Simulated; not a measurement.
# I4Mn4Zn4, LDA with spin-orbit coupling: a self-consistent calculation at fixed positions

Program: an electronic-structure code (development build), plane waves with its own PAW datasets. The cell is a known structure type with other elements put in, then strained and with its atoms displaced. It was generated, and needn't be a real material.

## Input

Lengths are in Å, energies in eV and positions fractional. Keys for the starting density, mixing and convergence are left out.

```yaml
crystal:
  lattice:
    - [6.955852, 0.102833, -0.005548]
    - [0.060616, 4.251675, -0.069839]
    - [-0.006276, -0.134018, 8.499992]
  atoms:
    - { symbol: I, position: [0.241976, 0.224767, 0.136574] }
    - { symbol: I, position: [0.250573, 0.80148, 0.6248] }
    - { symbol: I, position: [0.731374, 0.243169, 0.378236] }
    - { symbol: I, position: [0.740066, 0.777522, 0.861971] }
    - { symbol: Mn, position: [0.935886, 0.292085, 0.664384] }
    - { symbol: Mn, position: [0.540404, 0.77952, 0.174288] }
    - { symbol: Mn, position: [0.489395, 0.199413, 0.823317] }
    - { symbol: Mn, position: [0.040827, 0.690223, 0.311431] }
    - { symbol: Zn, position: [0.858226, 0.193197, 0.070282] }
    - { symbol: Zn, position: [0.628185, 0.76153, 0.579608] }
    - { symbol: Zn, position: [0.362585, 0.272861, 0.441764] }
    - { symbol: Zn, position: [0.153616, 0.822446, 0.947848] }
kpoints:
  mp_grid: { grid: [3, 4, 2], shift: [0.5, 0.0, 0.0] }
magnetization:
  noncollinear: true
  spin_orbit: true
scf:
  occupations: { method: fermi_dirac }
hamiltonian:
  pseudopotentials: { kind: paw_fr }
  xc: lda
basis:
  ecutwfc: 420
```

## Result

- Free energy: -57767.1307 eV per cell, -4813.9276 eV per atom (its zero depends on the PAW datasets)
- Energy extrapolated to zero smearing: -57766.6562 eV per cell
- Valence electrons: 176
- k-points at the start of the run: 14
- Spin: spinor wavefunctions, with every site's spin moment under 0.01 μB

Electrons near each atom are the smooth valence density's integral over a sphere (radii in Å: I 1.40, Mn 1.40, Zn 1.40). The spheres may overlap, only waves up to 11 Å⁻¹ are summed, and the values aren't ionic charges.

| Atom | Electrons |
|---|---|
| I 1 | 15.18 |
| I 2 | 15.10 |
| I 3 | 15.11 |
| I 4 | 15.21 |
| Mn 5 | 14.03 |
| Mn 6 | 14.04 |
| Mn 7 | 14.20 |
| Mn 8 | 14.05 |
| Zn 9 | 11.23 |
| Zn 10 | 11.35 |
| Zn 11 | 11.29 |
| Zn 12 | 11.30 |

Long-wave Fourier components of the smooth valence density, as its integral over the cell times exp(-iG·r), in electrons:

| h k l | d, Å | Re | Im |
|---|---|---|---|
| 0 0 1 | 8.497 | -1.36 | -0.37 |
| 1 0 0 | 6.954 | -4.69 | 3.47 |
| 1 0 -1 | 5.383 | 8.61 | 3.46 |
| 1 0 1 | 5.379 | -2.94 | -4.37 |
| 0 1 0 | 4.249 | 14.3 | -1.01 |
| 0 0 2 | 4.248 | -5.91 | -5.86 |
| 0 1 -1 | 3.850 | 21.4 | -2.97 |
| 0 1 1 | 3.752 | 4.75 | 8.96 |
| 1 1 0 | 3.673 | -4.86 | -3.23 |
| 1 0 -2 | 3.627 | 16.7 | 0.02 |
| 1 0 2 | 3.624 | -16.0 | -8.30 |
| 1 -1 0 | 3.580 | -11.1 | -1.13 |
| 2 0 0 | 3.477 | -12.7 | -6.22 |
| 1 1 -1 | 3.407 | -12.3 | -1.28 |

A later search on this cell and these settings reached a lower state, so the state above isn't the ground state.
